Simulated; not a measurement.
# Ga4Na, PBE0: a self-consistent calculation at fixed positions

Program: an electronic-structure code (development build), plane waves with its own PAW datasets. The cell is strained, with displaced atoms. It was generated, and needn't be a real material.

## Input

Lengths are in Å, energies in eV and positions fractional. Keys for the starting density, mixing and convergence are left out.

```yaml
crystal:
  lattice:
    - [-0.000281, 4.217987, 0.003132]
    - [4.228422, -0.000281, -0.002829]
    - [2.11784, 2.10468, -5.629021]
  atoms:
    - { symbol: Ga, position: [0.822169, 0.242099, 0.507834] }
    - { symbol: Ga, position: [0.289439, 0.712183, 0.472489] }
    - { symbol: Na, position: [0.014005, 0.014927, 0.006674] }
    - { symbol: Ga, position: [0.414169, 0.403572, 0.208423] }
    - { symbol: Ga, position: [0.601658, 0.552845, 0.796997] }
kpoints:
  mp_grid: { grid: [3, 3, 2], shift: [0, 0, 0] }
magnetization:
  spin_polarized: false
scf:
  occupations: { method: fermi_dirac, width: 0.0126 }
hamiltonian:
  pseudopotentials: { kind: paw }
  xc: pbe0
basis:
  ecutwfc: 420
```

## Result

The hybrid ran on the mesh above. Its free energy and density were then corrected to a 5×5×3 mesh, by adding the change that a PBE run showed between the two meshes.

- Free energy: -16620.8444 eV per cell, -3324.1689 eV per atom (its zero depends on the PAW datasets)
- Valence electrons: 61
- k-points at the start of the run: 10
- Spin: not polarised

Electrons near each atom are the smooth valence density's integral over a sphere (radii in Å: Ga 1.40, Na 1.40). The spheres may overlap, only waves up to 11 Å⁻¹ are summed, and the values aren't ionic charges.

| Atom | Electrons |
|---|---|
| Ga 1 | 12.00 |
| Ga 2 | 12.03 |
| Na 3 | 8.25 |
| Ga 4 | 12.21 |
| Ga 5 | 12.09 |

Long-wave Fourier components of the smooth valence density, as its integral over the cell times exp(-iG·r), in electrons:

| h k l | d, Å | Re | Im |
|---|---|---|---|
| 0 0 1 | 5.629 | -8.50 | -1.86 |
| 0 1 1 | 3.960 | -2.63 | -1.83 |
| 0 1 0 | 3.957 | -12.9 | -3.50 |
| 1 0 0 | 3.952 | -7.94 | -0.52 |
| 1 0 1 | 3.948 | -12.7 | 1.37 |
| 1 -1 0 | 2.986 | 8.31 | 5.33 |
| 1 1 1 | 2.986 | 6.92 | 2.27 |
| 0 0 2 | 2.815 | 8.46 | 2.05 |
| 0 1 2 | 2.809 | 10.1 | -1.64 |
| 1 0 -1 | 2.806 | 11.9 | -0.52 |
| 0 1 -1 | 2.805 | 9.43 | 0.13 |
| 1 0 2 | 2.802 | 19.0 | -2.94 |
| 1 -1 -1 | 2.640 | 23.1 | -8.96 |
| 1 1 0 | 2.638 | 30.5 | -3.79 |

This state isn't known to be the ground state.
